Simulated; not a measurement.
# Co2S4Cs4, PBE: a self-consistent calculation at fixed positions

Program: an electronic-structure code (development build), plane waves with its own PAW datasets. The cell is a known structure type with other elements put in, at an estimated volume. It was generated, and needn't be a real material.

## Input

Lengths are in Å, energies in eV and positions fractional. Keys for the starting density, mixing and convergence are left out.

```yaml
crystal:
  lattice:
    - [0.0, 0.0, 6.456435]
    - [7.639208, 0.0, 0.0]
    - [3.819604, 6.936087, -3.228217]
  atoms:
    - { symbol: Co, position: [0.25, 0.0, 0.0] }
    - { symbol: Co, position: [0.75, 0.0, 0.0] }
    - { symbol: S, position: [0.9047, 0.2732, 0.8094] }
    - { symbol: S, position: [0.0953, 0.7268, 0.1906] }
    - { symbol: S, position: [0.5953, 0.0826, 0.1906] }
    - { symbol: S, position: [0.4047, 0.9174, 0.8094] }
    - { symbol: Cs, position: [0.1504, 0.1924, 0.3008] }
    - { symbol: Cs, position: [0.8496, 0.8076, 0.6992] }
    - { symbol: Cs, position: [0.3496, 0.4932, 0.6992] }
    - { symbol: Cs, position: [0.6504, 0.5068, 0.3008] }
kpoints:
  mp_grid: { grid: [3, 3, 3], shift: [0.0, 0.0, 0.0] }
magnetization:
  spin_polarized: false
scf:
  occupations: { method: fermi_dirac, width: 0.0336 }
  lower_state_search: "off"
hamiltonian:
  pseudopotentials: { kind: paw }
  xc: pbe
basis:
  ecutwfc: 420
```

## Result

- Free energy: -36548.9372 eV per cell, -3654.8937 eV per atom (its zero depends on the PAW datasets)
- Energy extrapolated to zero smearing: -36548.9158 eV per cell
- Valence electrons: 94
- k-points at the start of the run: 8
- Spin: not polarised

Electrons near each atom are the smooth valence density's integral over a sphere (radii in Å: Co 1.39, S 1.32, Cs 1.40). The spheres may overlap, only waves up to 11 Å⁻¹ are summed, and the values aren't ionic charges.

| Atom | Electrons |
|---|---|
| Co 1 | 16.20 |
| Co 2 | 16.20 |
| S 3 | 5.21 |
| S 4 | 5.21 |
| S 5 | 5.21 |
| S 6 | 5.21 |
| Cs 7 | 6.70 |
| Cs 8 | 6.70 |
| Cs 9 | 6.70 |
| Cs 10 | 6.70 |

Long-wave Fourier components of the smooth valence density, as its integral over the cell times exp(-iG·r), in electrons:

| h k l | d, Å | Re | Im |
|---|---|---|---|
| 0 0 1 | 6.936 | 30.8 | 0.00 |
| 0 1 0 | 6.692 | 30.4 | 0.00 |
| 0 1 1 | 6.692 | 30.4 | 0.00 |
| 1 1 1 | 4.019 | -1.70 | 0.00 |
| 1 1 -1 | 4.019 | 1.70 | 0.00 |
| 1 -1 0 | 4.019 | 1.70 | 0.00 |
| 1 -1 -2 | 4.019 | -1.70 | 0.00 |
| 0 1 2 | 3.956 | 36.1 | 0.00 |
| 0 1 -1 | 3.956 | 36.1 | 0.00 |
| 0 2 1 | 3.820 | 11.5 | 0.00 |
| 0 0 2 | 3.468 | 4.45 | 0.00 |
| 0 2 0 | 3.346 | 25.1 | 0.00 |
| 0 2 2 | 3.346 | 25.1 | 0.00 |
| 2 0 -1 | 3.228 | -0.25 | 0.00 |

This state isn't known to be the ground state.
